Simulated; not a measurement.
# Ru2Ga4, r2SCAN with spin-orbit coupling: a self-consistent calculation at fixed positions

Program: an electronic-structure code (development build), plane waves with its own PAW datasets. The cell is a known structure type with other elements put in, at an estimated volume. It was generated, and needn't be a real material.

## Input

Lengths are in Å, energies in eV and positions fractional. Keys for the starting density, mixing and convergence are left out.

```yaml
crystal:
  lattice:
    - [0.0, 4.763723, 0.0]
    - [0.0, -2.381862, 4.395389]
    - [4.141625, 2.381862, 0.0]
  atoms:
    - { symbol: Ru, position: [0.0, 0.0, 0.0] }
    - { symbol: Ru, position: [0.25, 0.5, 0.5] }
    - { symbol: Ga, position: [0.67, 0.0, 0.66] }
    - { symbol: Ga, position: [0.33, 0.0, 0.34] }
    - { symbol: Ga, position: [0.58, 0.5, 0.84] }
    - { symbol: Ga, position: [0.92, 0.5, 0.16] }
kpoints:
  mp_grid: { grid: [5, 4, 4], shift: [0.0, 0.0, 0.0] }
magnetization:
  noncollinear: true
  spin_orbit: true
scf:
  occupations: { method: fermi_dirac }
hamiltonian:
  pseudopotentials: { kind: paw_fr }
  xc: r2scan
basis:
  ecutwfc: 500
```

## Result

- Free energy: -26922.2050 eV per cell, -4487.0342 eV per atom (its zero depends on the PAW datasets)
- Energy extrapolated to zero smearing: -26922.2001 eV per cell
- Valence electrons: 84
- k-points at the start of the run: 42
- Spin: spinor wavefunctions, with every site's spin moment under 0.01 μB

Electrons near each atom are the smooth valence density's integral over a sphere (radii in Å: Ru 1.40, Ga 1.40). The spheres may overlap, only waves up to 11 Å⁻¹ are summed, and the values aren't ionic charges.

| Atom | Electrons |
|---|---|
| Ru 1 | 15.25 |
| Ru 2 | 15.25 |
| Ga 3 | 12.38 |
| Ga 4 | 12.38 |
| Ga 5 | 12.38 |
| Ga 6 | 12.38 |

Long-wave Fourier components of the smooth valence density, as its integral over the cell times exp(-iG·r), in electrons:

| h k l | d, Å | Re | Im |
|---|---|---|---|
| 1 0 0 | 3.738 | 1.75 | -1.75 |
| 1 -1 0 | 3.738 | 1.75 | 1.75 |
| 1 0 1 | 3.738 | 1.75 | 1.75 |
| 1 -1 1 | 3.738 | 1.75 | -1.75 |
| 0 1 1 | 3.014 | -0.03 | 0.00 |
| 0 1 -1 | 3.014 | -0.03 | 0.00 |
| 1 1 0 | 2.390 | -0.11 | -0.11 |
| 1 1 1 | 2.390 | -0.11 | 0.11 |
| 1 -2 0 | 2.390 | -0.11 | 0.11 |
| 1 -2 1 | 2.390 | -0.11 | -0.11 |
| 1 0 2 | 2.305 | 22.5 | -22.5 |
| 1 -1 -1 | 2.305 | 22.5 | -22.5 |
| 1 0 -1 | 2.305 | 22.5 | 22.5 |
| 1 -1 2 | 2.305 | 22.5 | 22.5 |

This state isn't known to be the ground state.
